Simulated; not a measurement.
# BiKS2, a composed functional: a self-consistent calculation at fixed positions

Program: an electronic-structure code (development build), plane waves with its own PAW datasets. The cell is a known structure type with other elements put in, then strained and with its atoms displaced. It was generated, and needn't be a real material.

## Input

Lengths are in Å, energies in eV and positions fractional. Keys for the starting density, mixing and convergence are left out.

```yaml
crystal:
  lattice:
    - [4.254474, -0.02612, -0.002607]
    - [-2.149857, 3.680703, 0.02059]
    - [-2.139471, 1.275692, 7.576903]
  atoms:
    - { symbol: Bi, position: [0.542846, 0.452445, 0.501324] }
    - { symbol: K, position: [0.991456, 0.982036, 0.019889] }
    - { symbol: S, position: [0.278945, 0.808439, 0.699401] }
    - { symbol: S, position: [0.771309, 0.204905, 0.276049] }
kpoints:
  mp_grid: { grid: [3, 3, 2], shift: [0, 0, 0] }
magnetization:
  spin_polarized: false
scf:
  occupations: { method: fermi_dirac }
hamiltonian:
  pseudopotentials: { kind: paw }
  xc: { preset: r2scan0, exx: 0.099 }
basis:
  ecutwfc: 500
```

## Result

The hybrid ran on the mesh above. Its free energy and density were then corrected to a 5×5×3 mesh, by adding the change that an r2SCAN run showed between the two meshes.

- Free energy: -15767.2768 eV per cell, -3941.8192 eV per atom (its zero depends on the PAW datasets)
- Valence electrons: 36
- k-points at the start of the run: 10
- Spin: not polarised

Electrons near each atom are the smooth valence density's integral over a sphere (radii in Å: Bi 1.40, K 1.40, S 1.32). The spheres may overlap, only waves up to 11 Å⁻¹ are summed, and the values aren't ionic charges.

| Atom | Electrons |
|---|---|
| Bi 1 | 12.54 |
| K 2 | 7.84 |
| S 3 | 5.28 |
| S 4 | 5.24 |

Long-wave Fourier components of the smooth valence density, as the integral over the cell of the density times exp(-iG·r), in electrons:

| h k l | d, Å | Re | Im |
|---|---|---|---|
| 0 0 1 | 7.569 | -7.87 | -1.12 |
| 0 0 2 | 3.784 | 8.90 | -2.64 |
| 1 -1 -1 | 3.655 | -2.48 | 5.33 |
| 1 0 0 | 3.616 | -3.25 | 2.80 |
| 0 1 0 | 3.614 | -0.77 | -2.10 |
| 1 -1 0 | 3.511 | 6.95 | -4.45 |
| 0 1 1 | 3.501 | 7.65 | 2.29 |
| 1 0 -1 | 3.480 | 8.01 | 0.20 |
| 1 -1 -2 | 3.109 | 17.4 | -4.73 |
| 1 0 1 | 3.082 | 18.3 | -3.00 |
| 0 1 -1 | 3.066 | 17.3 | 2.98 |
| 0 1 2 | 2.868 | -1.64 | -2.64 |
| 1 -1 1 | 2.860 | 0.97 | 3.09 |
| 1 0 -2 | 2.844 | -0.38 | 2.59 |

This state isn't known to be the ground state.
